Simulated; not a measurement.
# Pr2CsCd2Se6, PBE: a self-consistent calculation at fixed positions

Program: an electronic-structure code (development build), plane waves with its own PAW datasets. The cell is a crystal's, with a point defect. It was generated, and needn't be a real material.

## Input

Lengths are in Å, energies in eV and positions fractional. Keys for the starting density, mixing and convergence are left out.

```yaml
crystal:
  lattice:
    - [4.319126, 0.061736, -0.038776]
    - [2.047965, -7.712285, -0.082565]
    - [0.101027, -0.091056, -10.979659]
  atoms:
    - { symbol: Pr, position: [0.98022, 0.996838, 0.003159] }
    - { symbol: Pr, position: [0.97363, 0.003169, 0.490732] }
    - { symbol: Cs, position: [0.751178, 0.510259, 0.753363] }
    - { symbol: Cd, position: [0.452883, 0.072004, 0.753576] }
    - { symbol: Cd, position: [0.557876, 0.912761, 0.258747] }
    - { symbol: Se, position: [0.062706, 0.878752, 0.73446] }
    - { symbol: Se, position: [0.939415, 0.121524, 0.249764] }
    - { symbol: Se, position: [0.366229, 0.245754, 0.933875] }
    - { symbol: Se, position: [0.5958, 0.775166, 0.455469] }
    - { symbol: Se, position: [0.630387, 0.772713, 0.044641] }
    - { symbol: Se, position: [0.406725, 0.243106, 0.548026] }
kpoints:
  mp_grid: { grid: [4, 3, 2], shift: [0.5, 0.0, 0.0] }
magnetization:
  spin_polarized: false
scf:
  occupations: { method: fermi_dirac }
  lower_state_search: "off"
hamiltonian:
  pseudopotentials: { kind: paw }
  xc: pbe
basis:
  ecutwfc: 420
```

## Result

- Free energy: -68875.2655 eV per cell, -6261.3878 eV per atom (its zero depends on the PAW datasets)
- Energy extrapolated to zero smearing: -68874.8362 eV per cell
- Valence electrons: 171
- k-points at the start of the run: 12
- Spin: not polarised

Electrons near each atom are the smooth valence density's integral over a sphere (radii in Å: Pr 1.40, Cs 1.40, Cd 1.40, Se 1.40). The spheres may overlap, only waves up to 11 Å⁻¹ are summed, and the values aren't ionic charges.

| Atom | Electrons |
|---|---|
| Pr 1 | 10.44 |
| Pr 2 | 10.48 |
| Cs 3 | 6.70 |
| Cd 4 | 18.95 |
| Cd 5 | 18.92 |
| Se 6 | 15.14 |
| Se 7 | 15.09 |
| Se 8 | 15.13 |
| Se 9 | 15.17 |
| Se 10 | 15.12 |
| Se 11 | 15.05 |

Long-wave Fourier components of the smooth valence density, as its integral over the cell times exp(-iG·r), in electrons:

| h k l | d, Å | Re | Im |
|---|---|---|---|
| 0 0 1 | 10.977 | -2.57 | 9.38 |
| 0 1 0 | 7.740 | 74.6 | 1.64 |
| 0 1 1 | 6.376 | 12.8 | -8.18 |
| 0 1 -1 | 6.276 | -17.0 | 6.80 |
| 0 0 2 | 5.489 | -4.40 | 3.32 |
| 0 1 2 | 4.513 | -17.8 | 1.69 |
| 0 1 -2 | 4.442 | -24.8 | 0.15 |
| 1 0 0 | 4.190 | -29.4 | 8.09 |
| 1 1 0 | 4.128 | -28.9 | -0.98 |
| 1 0 1 | 3.932 | 29.0 | -2.41 |
| 1 0 -1 | 3.897 | -22.0 | 2.22 |
| 1 1 1 | 3.892 | -24.6 | -2.60 |
| 0 2 0 | 3.870 | -11.7 | 6.79 |
| 1 1 -1 | 3.836 | 16.7 | 1.05 |

This state isn't known to be the ground state.
